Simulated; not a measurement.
# K2Gd2Ag2Se6, r2SCAN: a self-consistent calculation at fixed positions

Program: an electronic-structure code (development build), plane waves with its own PAW datasets. The cell is a known structure type with other elements put in, at an estimated volume. It was generated, and needn't be a real material.

## Input

Lengths are in Å, energies in eV and positions fractional. Keys for the starting density, mixing and convergence are left out.

```yaml
crystal:
  lattice:
    - [4.252104, 0.0, 0.0]
    - [2.126052, -7.541167, 0.0]
    - [0.0, 0.0, -10.932539]
  atoms:
    - { symbol: K, position: [0.74604, 0.50792, 0.75] }
    - { symbol: K, position: [0.25396, 0.49208, 0.25] }
    - { symbol: Gd, position: [0.0, 0.0, 0.0] }
    - { symbol: Gd, position: [0.0, 0.0, 0.5] }
    - { symbol: Ag, position: [0.45827, 0.08346, 0.75] }
    - { symbol: Ag, position: [0.54173, 0.91654, 0.25] }
    - { symbol: Se, position: [0.06557, 0.86886, 0.75] }
    - { symbol: Se, position: [0.93443, 0.13114, 0.25] }
    - { symbol: Se, position: [0.37264, 0.25472, 0.95863] }
    - { symbol: Se, position: [0.62736, 0.74528, 0.45863] }
    - { symbol: Se, position: [0.62736, 0.74528, 0.04137] }
    - { symbol: Se, position: [0.37264, 0.25472, 0.54137] }
kpoints:
  mp_grid: { grid: [5, 3, 2], shift: [0.5, 0.5, 0.0] }
magnetization:
  spin_polarized: false
scf:
  occupations: { method: fermi_dirac }
  lower_state_search: standard
hamiltonian:
  pseudopotentials: { kind: paw }
  xc: r2scan
basis:
  ecutwfc: 500
```

## Result

- Free energy: -69852.9263 eV per cell, -5821.0772 eV per atom (its zero depends on the PAW datasets)
- Energy extrapolated to zero smearing: -69852.7070 eV per cell
- Valence electrons: 188
- k-points at the start of the run: 16
- Spin: not polarised

Electrons near each atom are the smooth valence density's integral over a sphere (radii in Å: K 1.40, Gd 1.40, Ag 1.40, Se 1.40). The spheres may overlap, only waves up to 11 Å⁻¹ are summed, and the values aren't ionic charges.

| Atom | Electrons |
|---|---|
| K 1 | 7.79 |
| K 2 | 7.79 |
| Gd 3 | 15.73 |
| Gd 4 | 15.73 |
| Ag 5 | 18.09 |
| Ag 6 | 18.09 |
| Se 7 | 15.06 |
| Se 8 | 15.06 |
| Se 9 | 15.01 |
| Se 10 | 15.01 |
| Se 11 | 15.01 |
| Se 12 | 15.01 |

Long-wave Fourier components of the smooth valence density, as its integral over the cell times exp(-iG·r), in electrons:

| h k l | d, Å | Re | Im |
|---|---|---|---|
| 0 1 0 | 7.541 | 65.5 | 0.00 |
| 0 1 1 | 6.208 | 9.97 | 0.00 |
| 0 1 -1 | 6.208 | -9.97 | 0.00 |
| 0 0 2 | 5.466 | 2.91 | 0.00 |
| 0 1 2 | 4.426 | -6.26 | 0.00 |
| 0 1 -2 | 4.426 | -6.26 | 0.00 |
| 1 0 0 | 4.093 | -15.8 | 0.00 |
| 1 1 0 | 4.093 | -15.8 | 0.00 |
| 1 0 1 | 3.833 | 14.8 | 0.00 |
| 1 0 -1 | 3.833 | -14.8 | 0.00 |
| 1 1 1 | 3.833 | -14.8 | 0.00 |
| 1 1 -1 | 3.833 | 14.8 | 0.00 |
| 0 2 0 | 3.771 | -0.48 | 0.00 |
| 0 2 1 | 3.564 | 0.73 | 0.00 |

This state isn't known to be the ground state.
